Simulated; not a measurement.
# TbAs3Co, r2SCAN: a self-consistent calculation at fixed positions

Program: an electronic-structure code (development build), plane waves with its own PAW datasets. The system is an isolated atom, molecule or cluster in a periodic box.

## Input

Lengths are in Å, energies in eV and positions fractional. Keys for the starting density, mixing and convergence are left out.

```yaml
crystal:
  lattice:
    - [16.275416, 0.0, 0.0]
    - [0.0, 16.275416, 0.0]
    - [0.0, 0.0, 16.275416]
  atoms:
    - { symbol: Tb, position: [0.5, 0.5, 0.5], spin: 6 }
    - { symbol: As, position: [0.620225093, 0.620225093, 0.57213344] }
    - { symbol: Co, position: [0.620225093, 0.5, 0.645430323], spin: 3 }
    - { symbol: As, position: [0.620225093, 0.379774907, 0.57213344] }
    - { symbol: As, position: [0.379774907, 0.620225093, 0.57213344] }
kpoints:
  mp_grid: { grid: [1, 1, 1], shift: [0.0, 0.0, 0.0] }
magnetization:
  spin_polarized: true
scf:
  occupations: { method: fermi_dirac }
hamiltonian:
  pseudopotentials: { kind: paw }
  xc: r2scan
basis:
  ecutwfc: 500
```

## Result

- Free energy: -29675.4018 eV per cell, -5935.0804 eV per atom (its zero depends on the PAW datasets)
- Energy extrapolated to zero smearing: -29675.3611 eV per cell
- Valence electrons: 81
- k-points at the start of the run: 1
- Spin: collinear
- Total spin moment of the cell: about 8.9 μB

Electrons near each atom are the smooth valence density's integral over a sphere (radii in Å: Tb 1.40, As 1.40, Co 1.39). The spheres may overlap, only waves up to 11 Å⁻¹ are summed, and the values aren't ionic charges. The spin moments are the program's own, from other spheres that don't overlap.

| Atom | Electrons | Spin moment, μB |
|---|---|---|
| Tb 1 | 16.62 | 5.94 |
| As 2 | 13.84 | 0.14 |
| Co 3 | 16.27 | 2.10 |
| As 4 | 13.87 | -0.07 |
| As 5 | 13.62 | 0.10 |

Long-wave Fourier components of the smooth valence density, as its integral over the cell times exp(-iG·r), in electrons:

| h k l | d, Å | Re | Im |
|---|---|---|---|
| 0 0 1 | 16.275 | -68.6 | 33.0 |
| 0 1 0 | 16.275 | -67.4 | 10.2 |
| 1 0 0 | 16.275 | -62.8 | 21.8 |
| 0 1 1 | 11.508 | 52.3 | -36.3 |
| 0 1 -1 | 11.508 | 61.1 | 18.2 |
| 1 0 1 | 11.508 | 40.6 | -39.7 |
| 1 0 -1 | 11.508 | 67.2 | 7.61 |
| 1 1 0 | 11.508 | 60.0 | -26.0 |
| 1 -1 0 | 11.508 | 46.0 | -11.4 |
| 1 1 1 | 9.397 | -36.4 | 42.4 |
| 1 1 -1 | 9.397 | -66.5 | -2.65 |
| 1 -1 1 | 9.397 | -30.3 | 23.5 |
| 1 -1 -1 | 9.397 | -47.9 | -9.67 |
| 0 0 2 | 8.138 | 39.4 | -49.4 |

A later search on this cell and these settings reached a state 41 meV per atom lower, so the state above isn't the ground state.
